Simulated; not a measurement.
# O2AgTi, a composed functional: a self-consistent calculation at fixed positions

Program: an electronic-structure code (development build), plane waves with its own PAW datasets. The cell is a known structure type with other elements put in, at an estimated volume. It was generated, and needn't be a real material.

## Input

Lengths are in Å, energies in eV and positions fractional. Keys for the starting density, mixing and convergence are left out.

```yaml
crystal:
  lattice:
    - [0.0, 2.82351618, 0.0]
    - [3.05371553, -1.41175809, 0.0]
    - [1.82303177, 0.0, -5.61504594]
  atoms:
    - { symbol: O, position: [0.1457, 0.2914, 0.301] }
    - { symbol: O, position: [0.8543, 0.7086, 0.699] }
    - { symbol: Ag, position: [0.0, 0.0, 0.0] }
    - { symbol: Ti, position: [0.5, 0.0, 0.5], spin: 1.0 }
kpoints:
  mp_grid: { grid: [4, 4, 2], shift: [0, 0, 0] }
magnetization:
  spin_polarized: true
scf:
  occupations: { method: cold, width: 0.139 }
hamiltonian:
  pseudopotentials: { kind: paw }
  xc:
    exchange: pbe
    correlation: pbe
    exx: { coeff: 0.116, omega: 0.118 }
basis:
  ecutwfc: 420
```

## Result

The hybrid ran on the mesh above. Its free energy and density were then corrected to a 7×6×3 mesh, by adding the change that a PBE run showed between the two meshes.

- Free energy: -11227.0576 eV per cell, -2806.7644 eV per atom (its zero depends on the PAW datasets)
- Valence electrons: 43
- k-points at the start of the run: 14
- Spin: collinear
- Total spin moment of the cell: about 0.2 μB

Electrons near each atom are the smooth valence density's integral over a sphere (radii in Å: O 0.95, Ag 1.40, Ti 1.40). The spheres may overlap, only waves up to 11 Å⁻¹ are summed, and the values aren't ionic charges. The spin moments are the program's own, from other spheres that don't overlap.

| Atom | Electrons | Spin moment, μB |
|---|---|---|
| O 1 | 5.78 | 0.00 |
| O 2 | 5.78 | 0.00 |
| Ag 3 | 18.04 | 0.00 |
| Ti 4 | 12.13 | 0.21 |

Long-wave Fourier components of the smooth valence density, as its integral over the cell times exp(-iG·r), in electrons:

| h k l | d, Å | Re | Im |
|---|---|---|---|
| 0 0 1 | 5.615 | 3.18 | 0.00 |
| 0 1 1 | 2.983 | -2.07 | 0.00 |
| 0 1 0 | 2.905 | 17.2 | 0.00 |
| 0 0 2 | 2.808 | 12.0 | 0.00 |
| 1 0 0 | 2.539 | 9.64 | 0.00 |
| 1 -1 0 | 2.539 | 9.64 | 0.00 |
| 1 0 1 | 2.441 | 9.44 | 0.00 |
| 1 -1 -1 | 2.441 | 9.44 | 0.00 |
| 0 1 2 | 2.428 | 22.7 | 0.00 |
| 0 1 -1 | 2.306 | 11.5 | 0.00 |
| 1 0 -1 | 2.205 | 18.7 | 0.00 |
| 1 -1 1 | 2.205 | 18.7 | 0.00 |
| 1 0 2 | 2.024 | 3.66 | 0.00 |
| 1 -1 -2 | 2.024 | 3.66 | 0.00 |

This state isn't known to be the ground state.
